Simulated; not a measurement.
# O4I2Bi2Ba2, PBE: a self-consistent calculation at fixed positions

Program: an electronic-structure code (development build), plane waves with its own PAW datasets. The cell is strained, with displaced atoms. It was generated, and needn't be a real material.

## Input

Lengths are in Å, energies in eV and positions fractional. Keys for the starting density, mixing and convergence are left out.

```yaml
crystal:
  lattice:
    - [5.920794, 0.040561, 0.052203]
    - [2.913386, -7.162784, 0.03684]
    - [-0.050236, 0.008916, -6.141918]
  atoms:
    - { symbol: O, position: [0.305119, 0.973922, 0.918794] }
    - { symbol: O, position: [0.711426, 0.003246, 0.445668] }
    - { symbol: O, position: [0.755665, 0.052618, 0.008052] }
    - { symbol: O, position: [0.224771, 0.004408, 0.508626] }
    - { symbol: I, position: [0.758421, 0.511298, 0.718887] }
    - { symbol: I, position: [0.212872, 0.5171, 0.272679] }
    - { symbol: Bi, position: [0.076163, 0.849938, 0.747404] }
    - { symbol: Bi, position: [0.940764, 0.132103, 0.246127] }
    - { symbol: Ba, position: [0.444742, 0.178009, 0.737257] }
    - { symbol: Ba, position: [0.617983, 0.79288, 0.244689] }
kpoints:
  mp_grid: { grid: [4, 3, 3], shift: [0.0, 0.0, 0.0] }
magnetization:
  spin_polarized: false
scf:
  occupations: { method: fermi_dirac }
  lower_state_search: "off"
hamiltonian:
  pseudopotentials: { kind: paw }
  xc: pbe
basis:
  ecutwfc: 420
```

## Result

- Free energy: -53993.5400 eV per cell, -5399.3540 eV per atom (its zero depends on the PAW datasets)
- Energy extrapolated to zero smearing: -53993.5400 eV per cell
- Valence electrons: 108
- k-points at the start of the run: 19
- Spin: not polarised

Electrons near each atom are the smooth valence density's integral over a sphere (radii in Å: O 0.95, I 1.40, Bi 1.40, Ba 1.40). The spheres may overlap, only waves up to 11 Å⁻¹ are summed, and the values aren't ionic charges.

| Atom | Electrons |
|---|---|
| O 1 | 5.61 |
| O 2 | 5.63 |
| O 3 | 5.67 |
| O 4 | 5.59 |
| I 5 | 15.12 |
| I 6 | 15.13 |
| Bi 7 | 12.59 |
| Bi 8 | 12.76 |
| Ba 9 | 7.52 |
| Ba 10 | 7.47 |

Long-wave Fourier components of the smooth valence density, as the integral over the cell of the density times exp(-iG·r), in electrons:

| h k l | d, Å | Re | Im |
|---|---|---|---|
| 0 1 0 | 7.183 | 14.2 | 2.93 |
| 0 0 1 | 6.141 | -5.66 | 0.78 |
| 1 0 0 | 5.499 | 11.7 | 1.80 |
| 1 1 0 | 5.447 | 7.17 | 0.79 |
| 0 1 -1 | 4.675 | 9.27 | -1.83 |
| 0 1 1 | 4.660 | -1.89 | 0.18 |
| 1 0 -1 | 4.127 | 4.87 | 5.24 |
| 1 1 -1 | 4.110 | -11.6 | 0.20 |
| 1 0 1 | 4.067 | -7.33 | -3.20 |
| 1 1 1 | 4.042 | 16.0 | 1.31 |
| 1 -1 0 | 3.748 | -1.66 | -1.38 |
| 1 2 0 | 3.699 | 12.1 | -1.30 |
| 0 2 0 | 3.591 | 31.0 | -7.82 |
| 1 -1 -1 | 3.211 | -50.6 | 3.43 |

This state isn't known to be the ground state.
